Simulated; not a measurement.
# TlHgCo3O6, r2SCAN with spin-orbit coupling: a self-consistent calculation at fixed positions

Program: an electronic-structure code (development build), plane waves with its own PAW datasets. The cell is a known structure type with other elements put in, at an estimated volume. It was generated, and needn't be a real material.

## Input

Lengths are in Å, energies in eV and positions fractional. Keys for the starting density, mixing and convergence are left out.

```yaml
crystal:
  lattice:
    - [5.554544, 0.0, 0.0]
    - [0.0, 5.554544, 0.0]
    - [0.0, 0.0, 5.554544]
  atoms:
    - { symbol: Tl, position: [0.0, 0.0, 0.0] }
    - { symbol: Hg, position: [0.5, 0.5, 0.5] }
    - { symbol: Co, position: [0.0, 0.5, 0.5] }
    - { symbol: Co, position: [0.5, 0.0, 0.5] }
    - { symbol: Co, position: [0.5, 0.5, 0.0] }
    - { symbol: O, position: [0.0, 0.24, 0.5] }
    - { symbol: O, position: [0.0, 0.76, 0.5] }
    - { symbol: O, position: [0.5, 0.0, 0.24] }
    - { symbol: O, position: [0.5, 0.0, 0.76] }
    - { symbol: O, position: [0.24, 0.5, 0.0] }
    - { symbol: O, position: [0.76, 0.5, 0.0] }
kpoints:
  mp_grid: { grid: [3, 3, 3], shift: [0.0, 0.0, 0.0] }
magnetization:
  noncollinear: true
  spin_orbit: true
scf:
  occupations: { method: fermi_dirac, width: 0.0292 }
hamiltonian:
  pseudopotentials: { kind: paw_fr }
  xc: r2scan
basis:
  ecutwfc: 500
```

## Result

- Free energy: -44010.9008 eV per cell, -4000.9910 eV per atom (its zero depends on the PAW datasets)
- Energy extrapolated to zero smearing: -44010.8912 eV per cell
- Valence electrons: 120
- k-points at the start of the run: 4
- Spin: spinor wavefunctions, with every site's spin moment under 0.01 μB

Electrons near each atom are the smooth valence density's integral over a sphere (radii in Å: Tl 1.40, Hg 1.40, Co 1.39, O 0.95). The spheres may overlap, only waves up to 11 Å⁻¹ are summed, and the values aren't ionic charges.

| Atom | Electrons |
|---|---|
| Tl 1 | 11.02 |
| Hg 2 | 18.52 |
| Co 3 | 20.06 |
| Co 4 | 20.06 |
| Co 5 | 20.06 |
| O 6 | 5.91 |
| O 7 | 5.91 |
| O 8 | 5.91 |
| O 9 | 5.91 |
| O 10 | 5.91 |
| O 11 | 5.91 |

Long-wave Fourier components of the smooth valence density, as its integral over the cell times exp(-iG·r), in electrons:

| h k l | d, Å | Re | Im |
|---|---|---|---|
| 0 0 1 | 5.554 | -21.3 | 0.00 |
| 0 1 0 | 5.554 | -21.3 | 0.00 |
| 1 0 0 | 5.554 | -21.3 | 0.00 |
| 0 1 1 | 3.928 | -0.39 | 0.00 |
| 0 1 -1 | 3.928 | -0.39 | 0.00 |
| 1 0 1 | 3.928 | -0.39 | 0.00 |
| 1 0 -1 | 3.928 | -0.39 | 0.00 |
| 1 1 0 | 3.928 | -0.39 | 0.00 |
| 1 -1 0 | 3.928 | -0.39 | 0.00 |
| 1 1 1 | 3.207 | 31.0 | 0.00 |
| 1 1 -1 | 3.207 | 31.0 | 0.00 |
| 1 -1 1 | 3.207 | 31.0 | 0.00 |
| 1 -1 -1 | 3.207 | 31.0 | 0.00 |
| 0 0 2 | 2.777 | 62.4 | 0.00 |

This state isn't known to be the ground state.
